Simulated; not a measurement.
# TlCs2F6V, a composed functional: a self-consistent calculation at fixed positions

Program: an electronic-structure code (development build), plane waves with its own PAW datasets. The cell is a known structure type with other elements put in, then strained and with its atoms displaced. It was generated, and needn't be a real material.

## Input

Lengths are in Å, energies in eV and positions fractional. Keys for the starting density, mixing and convergence are left out.

```yaml
crystal:
  lattice:
    - [0.019391, 4.782253, 4.801431]
    - [4.875748, 0.031942, 4.788881]
    - [4.861761, 4.755716, 0.045928]
  atoms:
    - { symbol: Tl, position: [0.4759, 0.522481, 0.497818] }
    - { symbol: Cs, position: [0.28652, 0.24271, 0.252416] }
    - { symbol: Cs, position: [0.695601, 0.786577, 0.775538] }
    - { symbol: F, position: [0.80492, 0.187722, 0.243941] }
    - { symbol: F, position: [0.223353, 0.77717, 0.237296] }
    - { symbol: F, position: [0.175356, 0.735704, 0.850031] }
    - { symbol: F, position: [0.754559, 0.212256, 0.811889] }
    - { symbol: F, position: [0.239818, 0.178529, 0.824796] }
    - { symbol: F, position: [0.785759, 0.761386, 0.20303] }
    - { symbol: V, position: [0.98128, 0.997639, 0.014196] }
kpoints:
  mp_grid: { grid: [2, 2, 2], shift: [0, 0, 0] }
magnetization:
  spin_polarized: false
scf:
  occupations: { method: fermi_dirac, width: 0.0999 }
hamiltonian:
  pseudopotentials: { kind: paw }
  xc:
    exchange: pbe
    correlation: pbe
    exx: { coeff: 0.143, omega: 0.168 }
basis:
  ecutwfc: 420
```

## Result

The hybrid ran on the mesh above. Its free energy and density were then corrected to a 3×3×3 mesh, by adding the change that a PBE run showed between the two meshes.

- Free energy: -30562.2279 eV per cell, -3056.2228 eV per atom (its zero depends on the PAW datasets)
- Valence electrons: 86
- k-points at the start of the run: 8
- Spin: not polarised

Electrons near each atom are the smooth valence density's integral over a sphere (radii in Å: Tl 1.40, Cs 1.40, F 0.96, V 1.40). The spheres may overlap, only waves up to 11 Å⁻¹ are summed, and the values aren't ionic charges.

| Atom | Electrons |
|---|---|
| Tl 1 | 11.14 |
| Cs 2 | 6.68 |
| Cs 3 | 6.69 |
| F 4 | 6.68 |
| F 5 | 6.69 |
| F 6 | 6.68 |
| F 7 | 6.69 |
| F 8 | 6.68 |
| F 9 | 6.69 |
| V 10 | 11.91 |

Long-wave Fourier components of the smooth valence density, as its integral over the cell times exp(-iG·r), in electrons:

| h k l | d, Å | Re | Im |
|---|---|---|---|
| 1 1 1 | 5.573 | 4.33 | 0.01 |
| 1 0 0 | 5.544 | 5.42 | -0.25 |
| 0 1 0 | 5.523 | 10.2 | 2.69 |
| 0 0 1 | 5.502 | 13.4 | -3.35 |
| 0 1 1 | 4.859 | 23.6 | 0.33 |
| 1 1 0 | 4.772 | 21.9 | 5.65 |
| 1 0 1 | 4.753 | 21.8 | -1.87 |
| 1 2 1 | 3.416 | 13.7 | -7.41 |
| 1 1 2 | 3.399 | 13.8 | 2.89 |
| 1 -1 0 | 3.396 | 13.2 | 2.39 |
| 1 0 -1 | 3.393 | 16.2 | 3.34 |
| 2 1 1 | 3.388 | 11.3 | 3.53 |
| 0 1 -1 | 3.347 | 14.0 | 1.06 |
| 1 2 2 | 2.929 | -3.10 | 0.09 |

This state isn't known to be the ground state.
